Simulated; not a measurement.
# Mn2O2, PBE: a self-consistent calculation at fixed positions

Program: an electronic-structure code (development build), plane waves with its own PAW datasets. The cell is a known structure type with other elements put in, at an estimated volume. It was generated, and needn't be a real material.

## Input

Lengths are in Å, energies in eV and positions fractional. Keys for the starting density, mixing and convergence are left out.

```yaml
crystal:
  lattice:
    - [2.16349393, 2.16349393, 0.0]
    - [-2.16349393, 2.16349393, 0.0]
    - [0.0, 0.0, 4.32698786]
  atoms:
    - { symbol: Mn, position: [0.0, 0.0, 0.0], spin: 4.5 }
    - { symbol: Mn, position: [0.5, 0.5, 0.5], spin: -4.5 }
    - { symbol: O, position: [0.0, 0.0, 0.5] }
    - { symbol: O, position: [0.5, 0.5, 0.0] }
kpoints:
  mp_grid: { grid: [6, 6, 4], shift: [0.0, 0.0, 0.5] }
magnetization:
  spin_polarized: true
scf:
  occupations: { method: gaussian, width: 0.0215 }
hamiltonian:
  pseudopotentials: { kind: paw }
  xc: pbe
basis:
  ecutwfc: 420
```

## Result

- Free energy: -8932.3713 eV per cell, -2233.0928 eV per atom (its zero depends on the PAW datasets)
- Energy extrapolated to zero smearing: -8932.3707 eV per cell
- Valence electrons: 42
- k-points at the start of the run: 20
- Spin: collinear
- Total spin moment of the cell: about 0.0 μB

Electrons near each atom are the smooth valence density's integral over a sphere (radii in Å: Mn 1.40, O 0.95). The spheres may overlap, only waves up to 11 Å⁻¹ are summed, and the values aren't ionic charges. The spin moments are the program's own, from other spheres that don't overlap.

| Atom | Electrons | Spin moment, μB |
|---|---|---|
| Mn 1 | 14.41 | 3.86 |
| Mn 2 | 14.41 | -3.86 |
| O 3 | 5.72 | -0.08 |
| O 4 | 5.72 | 0.08 |

Long-wave Fourier components of the smooth valence density, as its integral over the cell times exp(-iG·r), in electrons:

| h k l | d, Å | Re | Im |
|---|---|---|---|
| 0 1 1 | 2.498 | 10.6 | 0.00 |
| 0 1 -1 | 2.498 | 10.6 | 0.00 |
| 1 0 1 | 2.498 | 10.6 | 0.00 |
| 1 0 -1 | 2.498 | 10.6 | 0.00 |
| 0 0 2 | 2.163 | 23.1 | 0.00 |
| 1 1 0 | 2.163 | 23.0 | 0.00 |
| 1 -1 0 | 2.163 | 23.0 | 0.00 |
| 0 2 0 | 1.530 | 14.6 | 0.00 |
| 1 1 2 | 1.530 | 14.6 | 0.00 |
| 1 1 -2 | 1.530 | 14.6 | 0.00 |
| 1 -1 2 | 1.530 | 14.6 | 0.00 |
| 1 -1 -2 | 1.530 | 14.6 | 0.00 |
| 2 0 0 | 1.530 | 14.6 | 0.00 |
| 0 1 3 | 1.305 | 5.84 | 0.00 |

This state isn't known to be the ground state.
